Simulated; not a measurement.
# Ba3Cd2Sb4, a composed functional: a self-consistent calculation at fixed positions

Program: an electronic-structure code (development build), plane waves with its own PAW datasets. The cell is a slab in vacuum. It was generated, and needn't be a real material.

## Input

Lengths are in Å, energies in eV and positions fractional. Keys for the starting density, mixing and convergence are left out.

```yaml
crystal:
  lattice:
    - [7.703062, 0.0, 0.0]
    - [3.370907, -8.646992, 0.0]
    - [0.0, 0.0, 20.69383354]
  atoms:
    - { symbol: Ba, position: [0.445844, 0.250314, 0.5084927] }
    - { symbol: Ba, position: [0.632018, 0.662027, 0.45466773] }
    - { symbol: Ba, position: [0.026177, 0.940429, 0.46940745] }
    - { symbol: Cd, position: [0.996756, 0.581358, 0.53839499] }
    - { symbol: Cd, position: [0.009642, 0.330393, 0.41075038] }
    - { symbol: Sb, position: [0.828956, 0.274601, 0.53901048] }
    - { symbol: Sb, position: [0.233303, 0.522551, 0.432732] }
    - { symbol: Sb, position: [0.704525, 0.851661, 0.58573821] }
    - { symbol: Sb, position: [0.369459, 0.883818, 0.58924962] }
kpoints:
  mp_grid: { grid: [3, 2, 1], shift: [0.5, 0.5, 0.0] }
magnetization:
  spin_polarized: false
scf:
  occupations: { method: methfessel_paxton, width: 0.1168 }
  lower_state_search: "off"
hamiltonian:
  pseudopotentials: { kind: paw }
  xc:
    exchange: { pbe: { weight: 1.0, kappa: 0.808, mu: 0.1857 } }
    correlation: pbe
efield:
  axis: 3
  dipole_correction: true
basis:
  ecutwfc: 420
```

## Result

- Free energy: -60021.7185 eV per cell, -6669.0798 eV per atom (its zero depends on the PAW datasets)
- Energy extrapolated to zero smearing: -60021.7178 eV per cell
- Valence electrons: 130
- k-points at the start of the run: 3
- Spin: not polarised

Electrons near each atom are the smooth valence density's integral over a sphere (radii in Å: Ba 1.40, Cd 1.40, Sb 1.40). The spheres may overlap, only waves up to 11 Å⁻¹ are summed, and the values aren't ionic charges.

| Atom | Electrons |
|---|---|
| Ba 1 | 7.44 |
| Ba 2 | 7.37 |
| Ba 3 | 7.36 |
| Cd 4 | 18.73 |
| Cd 5 | 18.65 |
| Sb 6 | 13.08 |
| Sb 7 | 13.19 |
| Sb 8 | 13.20 |
| Sb 9 | 13.16 |

Long-wave Fourier components of the smooth valence density, as its integral over the cell times exp(-iG·r), in electrons:

| h k l | d, Å | Re | Im |
|---|---|---|---|
| 0 0 1 | 20.694 | -118 | 3.25 |
| 0 0 2 | 10.347 | 85.0 | -5.96 |
| 0 1 0 | 8.647 | -19.6 | 3.07 |
| 0 1 1 | 7.979 | 4.56 | 13.4 |
| 0 1 -1 | 7.979 | 33.6 | -17.8 |
| 1 0 0 | 7.177 | 26.9 | 2.60 |
| 0 0 3 | 6.898 | -43.2 | 7.93 |
| 1 1 0 | 6.887 | -24.6 | -8.90 |
| 1 0 1 | 6.781 | -34.1 | -14.6 |
| 1 0 -1 | 6.781 | -16.0 | 8.55 |
| 0 1 2 | 6.635 | 5.80 | -25.1 |
| 0 1 -2 | 6.635 | -40.3 | 25.1 |
| 1 1 1 | 6.535 | 20.9 | 2.30 |
| 1 1 -1 | 6.535 | 21.2 | 9.78 |

This state isn't known to be the ground state.
